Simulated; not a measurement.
# Bi2O4Br2Sr2, r2SCAN: a self-consistent calculation at fixed positions

Program: an electronic-structure code (development build), plane waves with its own PAW datasets. The cell is a known structure type with other elements put in, at an estimated volume, with no exact symmetry. It was generated, and needn't be a real material.

## Input

Lengths are in Å, energies in eV and positions fractional. Keys for the starting density, mixing and convergence are left out.

```yaml
crystal:
  lattice:
    - [5.89161688, -0.0187898, 0.05297882]
    - [2.96669763, -6.393978, -0.19831958]
    - [-0.05186211, -0.1979433, -5.81003763]
  atoms:
    - { symbol: Bi, position: [0.086299, 0.830201, 0.757115] }
    - { symbol: Bi, position: [0.915691, 0.164748, 0.23341] }
    - { symbol: O, position: [0.244136, 0.007054, 0.993338] }
    - { symbol: O, position: [0.75215, 0.998983, 0.494284] }
    - { symbol: O, position: [0.756002, 0.005447, 0.005407] }
    - { symbol: O, position: [0.246298, 0.989837, 0.500813] }
    - { symbol: Br, position: [0.740966, 0.520043, 0.752057] }
    - { symbol: Br, position: [0.252441, 0.483552, 0.24663] }
    - { symbol: Sr, position: [0.389386, 0.219699, 0.765233] }
    - { symbol: Sr, position: [0.600519, 0.794669, 0.262151] }
kpoints:
  mp_grid: { grid: [4, 3, 3], shift: [0.5, 0.5, 0.5] }
magnetization:
  spin_polarized: false
scf:
  occupations: { method: fermi_dirac }
  lower_state_search: "off"
hamiltonian:
  pseudopotentials: { kind: paw }
  xc: r2scan
basis:
  ecutwfc: 500
```

## Result

- Free energy: -39802.6689 eV per cell, -3980.2669 eV per atom (its zero depends on the PAW datasets)
- Energy extrapolated to zero smearing: -39802.6689 eV per cell
- Valence electrons: 88
- k-points at the start of the run: 18
- Spin: not polarised

Electrons near each atom are the smooth valence density's integral over a sphere (radii in Å: Bi 1.40, O 0.95, Br 1.40, Sr 1.40). The spheres may overlap, only waves up to 11 Å⁻¹ are summed, and the values aren't ionic charges.

| Atom | Electrons |
|---|---|
| Bi 1 | 12.60 |
| Bi 2 | 12.64 |
| O 3 | 5.66 |
| O 4 | 5.63 |
| O 5 | 5.67 |
| O 6 | 5.64 |
| Br 7 | 6.11 |
| Br 8 | 6.11 |
| Sr 9 | 8.05 |
| Sr 10 | 8.07 |

Long-wave Fourier components of the smooth valence density, as the integral over the cell of the density times exp(-iG·r), in electrons:

| h k l | d, Å | Re | Im |
|---|---|---|---|
| 0 1 0 | 6.373 | 27.7 | 0.11 |
| 0 0 1 | 5.799 | 2.11 | -0.11 |
| 1 1 0 | 5.362 | 8.78 | 0.33 |
| 1 0 0 | 5.332 | 8.65 | -0.48 |
| 0 1 1 | 4.445 | -6.13 | -3.40 |
| 0 1 -1 | 4.148 | 7.06 | -1.43 |
| 1 0 -1 | 4.017 | -8.19 | -0.45 |
| 1 1 1 | 3.962 | -7.06 | 0.51 |
| 1 1 -1 | 3.913 | 9.09 | 0.26 |
| 1 0 1 | 3.839 | 10.8 | -0.36 |
| 1 2 0 | 3.458 | 6.82 | -0.26 |
| 1 -1 0 | 3.434 | 5.32 | 0.43 |
| 0 2 0 | 3.187 | 7.64 | 0.32 |
| 1 -1 -1 | 3.045 | -30.3 | -0.73 |

This state isn't known to be the ground state.
